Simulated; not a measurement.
# Rh4Si4, a composed functional: a self-consistent calculation at fixed positions

Program: an electronic-structure code (development build), plane waves with its own PAW datasets. The cell is strained, with displaced atoms. It was generated, and needn't be a real material.

## Input

Lengths are in Å, energies in eV and positions fractional. Keys for the starting density, mixing and convergence are left out.

```yaml
crystal:
  lattice:
    - [4.624357, -0.002821, -0.018714]
    - [-0.002808, 4.553001, -0.012682]
    - [2.165439, -0.015154, 4.996881]
  atoms:
    - { symbol: Rh, position: [0.164282, 0.823748, 0.117185] }
    - { symbol: Rh, position: [0.278111, 0.353458, 0.43387] }
    - { symbol: Rh, position: [0.761509, 0.164459, 0.911031] }
    - { symbol: Rh, position: [0.706342, 0.671436, 0.585582] }
    - { symbol: Si, position: [0.205374, 0.881891, 0.613114] }
    - { symbol: Si, position: [0.326726, 0.360308, 0.916762] }
    - { symbol: Si, position: [0.783772, 0.15534, 0.400275] }
    - { symbol: Si, position: [0.697898, 0.648726, 0.09616] }
kpoints:
  mp_grid: { grid: [3, 3, 2], shift: [0, 0, 0] }
magnetization:
  spin_polarized: false
scf:
  occupations: { method: fermi_dirac }
hamiltonian:
  pseudopotentials: { kind: paw }
  xc:
    exchange: pbe
    correlation: pbe
    exx: { coeff: 0.372, omega: 0.147 }
basis:
  ecutwfc: 420
```

## Result

The hybrid ran on the mesh above. Its free energy and density were then corrected to a 4×4×4 mesh, by adding the change that a PBE run showed between the two meshes.

- Free energy: -28176.3997 eV per cell, -3522.0500 eV per atom (its zero depends on the PAW datasets)
- Valence electrons: 84
- k-points at the start of the run: 10
- Spin: not polarised

Electrons near each atom are the smooth valence density's integral over a sphere (radii in Å: Rh 1.40, Si 1.40). The spheres may overlap, only waves up to 11 Å⁻¹ are summed, and the values aren't ionic charges.

| Atom | Electrons |
|---|---|
| Rh 1 | 16.76 |
| Rh 2 | 16.71 |
| Rh 3 | 16.79 |
| Rh 4 | 16.75 |
| Si 5 | 3.73 |
| Si 6 | 3.89 |
| Si 7 | 3.77 |
| Si 8 | 3.77 |

Long-wave Fourier components of the smooth valence density, as its integral over the cell times exp(-iG·r), in electrons:

| h k l | d, Å | Re | Im |
|---|---|---|---|
| 0 0 1 | 5.005 | -2.36 | -0.46 |
| 0 1 0 | 4.553 | -1.53 | 1.39 |
| 1 0 0 | 4.250 | 1.21 | 1.76 |
| 1 0 1 | 4.144 | -13.1 | -1.29 |
| 0 1 -1 | 3.377 | 14.2 | -0.79 |
| 0 1 1 | 3.359 | 20.6 | -0.97 |
| 1 1 0 | 3.109 | 6.39 | 6.26 |
| 1 -1 0 | 3.105 | 6.48 | -0.72 |
| 1 -1 1 | 3.070 | -33.0 | -3.29 |
| 1 1 1 | 3.059 | 32.3 | 1.24 |
| 1 0 -1 | 2.749 | 25.7 | 6.58 |
| 1 0 2 | 2.664 | -3.69 | -1.97 |
| 0 0 2 | 2.503 | 15.9 | -2.20 |
| 1 1 -1 | 2.357 | 18.4 | 5.51 |

This state isn't known to be the ground state.
